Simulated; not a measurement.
# Os2Si2La, r2SCAN: a self-consistent calculation at fixed positions

Program: an electronic-structure code (development build), plane waves with its own PAW datasets. The cell matches entry 1538243 of the Crystallography Open Database, at 0.991 times its volume per atom.

## Input

Lengths are in Å, energies in eV and positions fractional. Keys for the starting density, mixing and convergence are left out.

```yaml
crystal:
  lattice:
    - [0.0, 4.187032, 0.0]
    - [4.187032, 0.0, 0.0]
    - [2.093516, 2.093516, -5.015515]
  atoms:
    - { symbol: Os, position: [0.75, 0.25, 0.5] }
    - { symbol: Os, position: [0.25, 0.75, 0.5] }
    - { symbol: Si, position: [0.375, 0.375, 0.25] }
    - { symbol: Si, position: [0.625, 0.625, 0.75] }
    - { symbol: La, position: [0.0, 0.0, 0.0] }
kpoints:
  mp_grid: { grid: [5, 5, 4], shift: [0.5, 0.5, 0.5] }
magnetization:
  spin_polarized: false
scf:
  occupations: { method: fermi_dirac, width: 0.1384 }
  lower_state_search: "off"
hamiltonian:
  pseudopotentials: { kind: paw }
  xc: r2scan
basis:
  ecutwfc: 500
```

## Result

- Free energy: -30341.7544 eV per cell, -6068.3509 eV per atom (its zero depends on the PAW datasets)
- Energy extrapolated to zero smearing: -30341.6645 eV per cell
- Valence electrons: 51
- k-points at the start of the run: 30
- Spin: not polarised

Electrons near each atom are the smooth valence density's integral over a sphere (radii in Å: Os 1.40, Si 1.40, La 1.40). The spheres may overlap, only waves up to 11 Å⁻¹ are summed, and the values aren't ionic charges.

| Atom | Electrons |
|---|---|
| Os 1 | 15.07 |
| Os 2 | 15.07 |
| Si 3 | 3.97 |
| Si 4 | 3.97 |
| La 5 | 8.26 |

Long-wave Fourier components of the smooth valence density, as its integral over the cell times exp(-iG·r), in electrons:

| h k l | d, Å | Re | Im |
|---|---|---|---|
| 0 0 1 | 5.016 | -18.6 | 0.00 |
| 0 1 0 | 3.864 | 3.11 | 0.00 |
| 0 1 1 | 3.864 | 3.11 | 0.00 |
| 1 0 0 | 3.864 | 3.11 | 0.00 |
| 1 0 1 | 3.864 | 3.11 | 0.00 |
| 1 1 1 | 2.961 | -12.0 | 0.00 |
| 1 -1 0 | 2.961 | -12.0 | 0.00 |
| 0 1 2 | 2.613 | 4.00 | 0.00 |
| 0 1 -1 | 2.613 | 4.00 | 0.00 |
| 1 0 2 | 2.613 | 4.00 | 0.00 |
| 1 0 -1 | 2.613 | 4.00 | 0.00 |
| 1 1 0 | 2.550 | 17.9 | 0.00 |
| 1 1 2 | 2.550 | 17.9 | 0.00 |
| 1 -1 1 | 2.550 | 17.9 | 0.00 |

This state isn't known to be the ground state.
